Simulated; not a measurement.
# RbZn4As3, RPBE: a self-consistent calculation at fixed positions

Program: an electronic-structure code (development build), plane waves with its own PAW datasets. The cell is a known structure type with other elements put in, at an estimated volume. It was generated, and needn't be a real material.

## Input

Lengths are in Å, energies in eV and positions fractional. Keys for the starting density, mixing and convergence are left out.

```yaml
crystal:
  lattice:
    - [4.116732, 0.0, 0.0]
    - [0.0, 4.116732, 0.0]
    - [0.0, 0.0, 10.211458]
  atoms:
    - { symbol: Rb, position: [0.0, 0.0, 0.5] }
    - { symbol: Zn, position: [0.0, 0.5, 0.15773] }
    - { symbol: Zn, position: [0.5, 0.0, 0.15773] }
    - { symbol: Zn, position: [0.0, 0.5, 0.84227] }
    - { symbol: Zn, position: [0.5, 0.0, 0.84227] }
    - { symbol: As, position: [0.5, 0.5, 0.28642] }
    - { symbol: As, position: [0.5, 0.5, 0.71358] }
    - { symbol: As, position: [0.0, 0.0, 0.0] }
kpoints:
  mp_grid: { grid: [5, 5, 2], shift: [0.0, 0.0, 0.0] }
magnetization:
  spin_polarized: false
scf:
  occupations: { method: fermi_dirac }
  lower_state_search: "off"
hamiltonian:
  pseudopotentials: { kind: paw }
  xc: rpbe
basis:
  ecutwfc: 420
```

## Result

- Free energy: -31159.8166 eV per cell, -3894.9771 eV per atom (its zero depends on the PAW datasets)
- Energy extrapolated to zero smearing: -31159.8049 eV per cell
- Valence electrons: 102
- k-points at the start of the run: 12
- Spin: not polarised

Electrons near each atom are the smooth valence density's integral over a sphere (radii in Å: Rb 1.40, Zn 1.40, As 1.40). The spheres may overlap, only waves up to 11 Å⁻¹ are summed, and the values aren't ionic charges.

| Atom | Electrons |
|---|---|
| Rb 1 | 7.44 |
| Zn 2 | 11.36 |
| Zn 3 | 11.36 |
| Zn 4 | 11.36 |
| Zn 5 | 11.36 |
| As 6 | 14.26 |
| As 7 | 14.26 |
| As 8 | 14.37 |

Long-wave Fourier components of the smooth valence density, as its integral over the cell times exp(-iG·r), in electrons:

| h k l | d, Å | Re | Im |
|---|---|---|---|
| 0 0 1 | 10.211 | 24.9 | 0.00 |
| 0 0 2 | 5.106 | -20.4 | 0.00 |
| 0 1 0 | 4.117 | -6.44 | 0.00 |
| 1 0 0 | 4.117 | -6.44 | 0.00 |
| 0 1 1 | 3.818 | 11.5 | 0.00 |
| 0 1 -1 | 3.818 | 11.5 | 0.00 |
| 1 0 1 | 3.818 | 11.5 | 0.00 |
| 1 0 -1 | 3.818 | 11.5 | 0.00 |
| 0 0 3 | 3.404 | -15.4 | 0.00 |
| 0 1 2 | 3.205 | 33.9 | 0.00 |
| 0 1 -2 | 3.205 | 33.9 | 0.00 |
| 1 0 2 | 3.205 | 33.9 | 0.00 |
| 1 0 -2 | 3.205 | 33.9 | 0.00 |
| 1 1 0 | 2.911 | 0.64 | 0.00 |

This state isn't known to be the ground state.
